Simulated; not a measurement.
# MnCdSe4O10, PBE: a self-consistent calculation at fixed positions

Program: an electronic-structure code (development build), plane waves with its own PAW datasets. The cell is a crystal's, with a point defect. It was generated, and needn't be a real material.

## Input

Lengths are in Å, energies in eV and positions fractional. Keys for the starting density, mixing and convergence are left out.

```yaml
crystal:
  lattice:
    - [4.313468, 5.709347, 0.011754]
    - [3.802747, -5.347298, 0.053627]
    - [2.944608, 0.152665, -4.95111]
  atoms:
    - { symbol: Mn, position: [0.585951, 0.411361, 0.760651] }
    - { symbol: Cd, position: [0.409923, 0.592745, 0.241931] }
    - { symbol: Se, position: [0.286918, 0.006885, 0.38086] }
    - { symbol: Se, position: [0.999015, 0.715475, 0.129577] }
    - { symbol: Se, position: [0.716236, 0.997293, 0.616631] }
    - { symbol: Se, position: [0.007743, 0.283615, 0.872408] }
    - { symbol: O, position: [0.474405, 0.922193, 0.274812] }
    - { symbol: O, position: [0.078408, 0.517406, 0.225565] }
    - { symbol: O, position: [0.532534, 0.090069, 0.717545] }
    - { symbol: O, position: [0.91528, 0.461387, 0.7782] }
    - { symbol: O, position: [0.392648, 0.267041, 0.182173] }
    - { symbol: O, position: [0.720599, 0.590416, 0.310135] }
    - { symbol: O, position: [0.596356, 0.729129, 0.813476] }
    - { symbol: O, position: [0.265271, 0.402289, 0.688492] }
    - { symbol: O, position: [0.090953, 0.913912, 0.255141] }
    - { symbol: O, position: [0.917819, 0.089215, 0.751703] }
kpoints:
  mp_grid: { grid: [3, 3, 4], shift: [0.5, 0.5, 0.5] }
magnetization:
  spin_polarized: false
scf:
  occupations: { method: gaussian, width: 0.1982 }
  lower_state_search: "off"
hamiltonian:
  pseudopotentials: { kind: paw }
  xc: pbe
total_charge: -2
basis:
  ecutwfc: 420
```

## Result

- Free energy: -39667.8528 eV per cell, -2479.2408 eV per atom (its zero depends on the PAW datasets)
- Energy extrapolated to zero smearing: -39667.7843 eV per cell
- Valence electrons: 161
- k-points at the start of the run: 18
- Spin: not polarised

Electrons near each atom are the smooth valence density's integral over a sphere (radii in Å: Mn 1.40, Cd 1.40, Se 1.40, O 0.95). The spheres may overlap, only waves up to 11 Å⁻¹ are summed, and the values aren't ionic charges.

| Atom | Electrons |
|---|---|
| Mn 1 | 14.35 |
| Cd 2 | 18.89 |
| Se 3 | 17.65 |
| Se 4 | 17.19 |
| Se 5 | 17.31 |
| Se 6 | 18.02 |
| O 7 | 5.90 |
| O 8 | 5.87 |
| O 9 | 5.85 |
| O 10 | 5.93 |
| O 11 | 6.01 |
| O 12 | 5.76 |
| O 13 | 5.96 |
| O 14 | 5.91 |
| O 15 | 5.90 |
| O 16 | 5.92 |

Long-wave Fourier components of the smooth valence density, as its integral over the cell times exp(-iG·r), in electrons:

| h k l | d, Å | Re | Im |
|---|---|---|---|
| 1 0 0 | 6.114 | -6.79 | -3.27 |
| 0 1 0 | 5.718 | -6.44 | 0.76 |
| 1 -1 0 | 5.511 | 1.99 | 4.72 |
| 1 0 1 | 5.133 | -19.6 | 3.03 |
| 0 0 1 | 4.974 | 0.48 | -4.25 |
| 0 1 1 | 4.855 | 17.0 | 2.95 |
| 1 1 1 | 3.941 | 1.88 | -3.31 |
| 1 -1 1 | 3.709 | -22.7 | -0.37 |
| 1 -1 -1 | 3.677 | 25.3 | 0.91 |
| 1 1 0 | 3.497 | 0.67 | -0.91 |
| 2 -1 0 | 3.356 | -22.5 | -2.80 |
| 2 0 1 | 3.352 | 58.3 | -0.67 |
| 1 0 -1 | 3.221 | 52.9 | -3.41 |
| 2 -1 1 | 3.173 | -25.5 | 0.15 |

This state isn't known to be the ground state.
